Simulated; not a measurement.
# F6CdTi, RPBE: a self-consistent calculation at fixed positions

Program: an electronic-structure code (development build), plane waves with its own PAW datasets. The cell matches entry 1527894 of the Crystallography Open Database, at 0.971 times its volume per atom.

## Input

Lengths are in Å, energies in eV and positions fractional. Keys for the starting density, mixing and convergence are left out.

```yaml
crystal:
  lattice:
    - [2.65363186, 1.53207633, 4.68346219]
    - [-2.65363186, 1.53207633, 4.68346219]
    - [0.0, -3.06415267, 4.68346219]
  atoms:
    - { symbol: F, position: [0.385, 0.785, 0.04] }
    - { symbol: F, position: [0.04, 0.385, 0.785] }
    - { symbol: F, position: [0.785, 0.04, 0.385] }
    - { symbol: F, position: [0.615, 0.215, 0.96] }
    - { symbol: F, position: [0.96, 0.615, 0.215] }
    - { symbol: F, position: [0.215, 0.96, 0.615] }
    - { symbol: Cd, position: [0.0, 0.0, 0.0] }
    - { symbol: Ti, position: [0.5, 0.5, 0.5] }
kpoints:
  mp_grid: { grid: [4, 4, 4], shift: [0.0, 0.0, 0.0] }
magnetization:
  spin_polarized: false
scf:
  occupations: { method: fermi_dirac, width: 0.0411 }
  lower_state_search: "off"
hamiltonian:
  pseudopotentials: { kind: paw }
  xc: rpbe
basis:
  ecutwfc: 420
```

## Result

- Free energy: -15624.5313 eV per cell, -1953.0664 eV per atom (its zero depends on the PAW datasets)
- Energy extrapolated to zero smearing: -15624.5213 eV per cell
- Valence electrons: 74
- k-points at the start of the run: 14
- Spin: not polarised

Electrons near each atom are the smooth valence density's integral over a sphere (radii in Å: F 0.96, Cd 1.40, Ti 1.40). The spheres may overlap, only waves up to 11 Å⁻¹ are summed, and the values aren't ionic charges.

| Atom | Electrons |
|---|---|
| F 1 | 6.72 |
| F 2 | 6.72 |
| F 3 | 6.72 |
| F 4 | 6.72 |
| F 5 | 6.72 |
| F 6 | 6.72 |
| Cd 7 | 20.51 |
| Ti 8 | 9.98 |

Long-wave Fourier components of the smooth valence density, as its integral over the cell times exp(-iG·r), in electrons:

| h k l | d, Å | Re | Im |
|---|---|---|---|
| 1 1 1 | 4.684 | 17.0 | 0.00 |
| 0 0 1 | 4.368 | 12.9 | 0.00 |
| 0 1 0 | 4.368 | 12.9 | 0.00 |
| 1 0 0 | 4.368 | 12.9 | 0.00 |
| 1 0 1 | 3.846 | 23.9 | 0.00 |
| 1 1 0 | 3.846 | 23.9 | 0.00 |
| 0 1 1 | 3.846 | 23.9 | 0.00 |
| 1 1 2 | 2.791 | 21.3 | 0.00 |
| 1 2 1 | 2.791 | 21.3 | 0.00 |
| 2 1 1 | 2.791 | 21.3 | 0.00 |
| 0 1 -1 | 2.654 | 4.44 | 0.00 |
| 1 0 -1 | 2.654 | 4.44 | 0.00 |
| 1 -1 0 | 2.654 | 4.44 | 0.00 |
| 2 2 1 | 2.397 | 1.41 | 0.00 |

This state isn't known to be the ground state.
